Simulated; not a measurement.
# Co3B2Ce, PBE: a self-consistent calculation at fixed positions

Program: an electronic-structure code (development build), plane waves with its own PAW datasets. The cell is strained, with displaced atoms. It was generated, and needn't be a real material.

## Input

Lengths are in Å, energies in eV and positions fractional. Keys for the starting density, mixing and convergence are left out.

```yaml
crystal:
  lattice:
    - [5.13114239, -0.02899908, 0.02131107]
    - [-2.59068511, 4.45215456, -0.0324855]
    - [0.01279254, -0.01513123, 3.11562518]
  atoms:
    - { symbol: Co, position: [0.49469498, 0.99848223, 0.49829213] }
    - { symbol: Co, position: [0.49869145, 0.49916773, 0.49965617] }
    - { symbol: Co, position: [0.99807022, 0.50079921, 0.50006564] }
    - { symbol: B, position: [0.33409013, 0.66681268, 0.00368407] }
    - { symbol: B, position: [0.66455218, 0.33373494, 0.00033649] }
    - { symbol: Ce, position: [0.00174531, 0.99664624, 0.99721186] }
kpoints:
  mp_grid: { grid: [4, 4, 6], shift: [0.5, 0.0, 0.0] }
magnetization:
  spin_polarized: false
scf:
  occupations: { method: fermi_dirac }
  lower_state_search: "off"
hamiltonian:
  pseudopotentials: { kind: paw }
  xc: pbe
basis:
  ecutwfc: 420
```

## Result

- Free energy: -22268.6860 eV per cell, -3711.4477 eV per atom (its zero depends on the PAW datasets)
- Energy extrapolated to zero smearing: -22268.6192 eV per cell
- Valence electrons: 69
- k-points at the start of the run: 48
- Spin: not polarised

Electrons near each atom are the smooth valence density's integral over a sphere (radii in Å: Co 1.39, B 1.15, Ce 1.40). The spheres may overlap, only waves up to 11 Å⁻¹ are summed, and the values aren't ionic charges.

| Atom | Electrons |
|---|---|
| Co 1 | 17.17 |
| Co 2 | 17.17 |
| Co 3 | 17.16 |
| B 4 | 2.84 |
| B 5 | 2.84 |
| Ce 6 | 9.51 |

Long-wave Fourier components of the smooth valence density, as its integral over the cell times exp(-iG·r), in electrons:

| h k l | d, Å | Re | Im |
|---|---|---|---|
| 1 -1 0 | 4.464 | -9.22 | -0.82 |
| 0 1 0 | 4.437 | -9.27 | 0.30 |
| 1 0 0 | 4.420 | -9.29 | -0.53 |
| 0 0 1 | 3.115 | -30.8 | -0.12 |
| 1 -2 0 | 2.575 | -6.30 | -0.04 |
| 1 -1 1 | 2.569 | 13.9 | 0.49 |
| 2 -1 0 | 2.565 | -6.32 | 0.06 |
| 0 1 -1 | 2.562 | 13.8 | -0.01 |
| 1 1 0 | 2.550 | -6.33 | -0.39 |
| 1 0 1 | 2.549 | 13.7 | 0.53 |
| 1 0 -1 | 2.544 | 13.7 | 0.07 |
| 1 -1 -1 | 2.541 | 13.7 | 0.16 |
| 0 1 1 | 2.538 | 13.7 | -0.07 |
| 2 -2 0 | 2.232 | 32.7 | 0.76 |

This state isn't known to be the ground state.
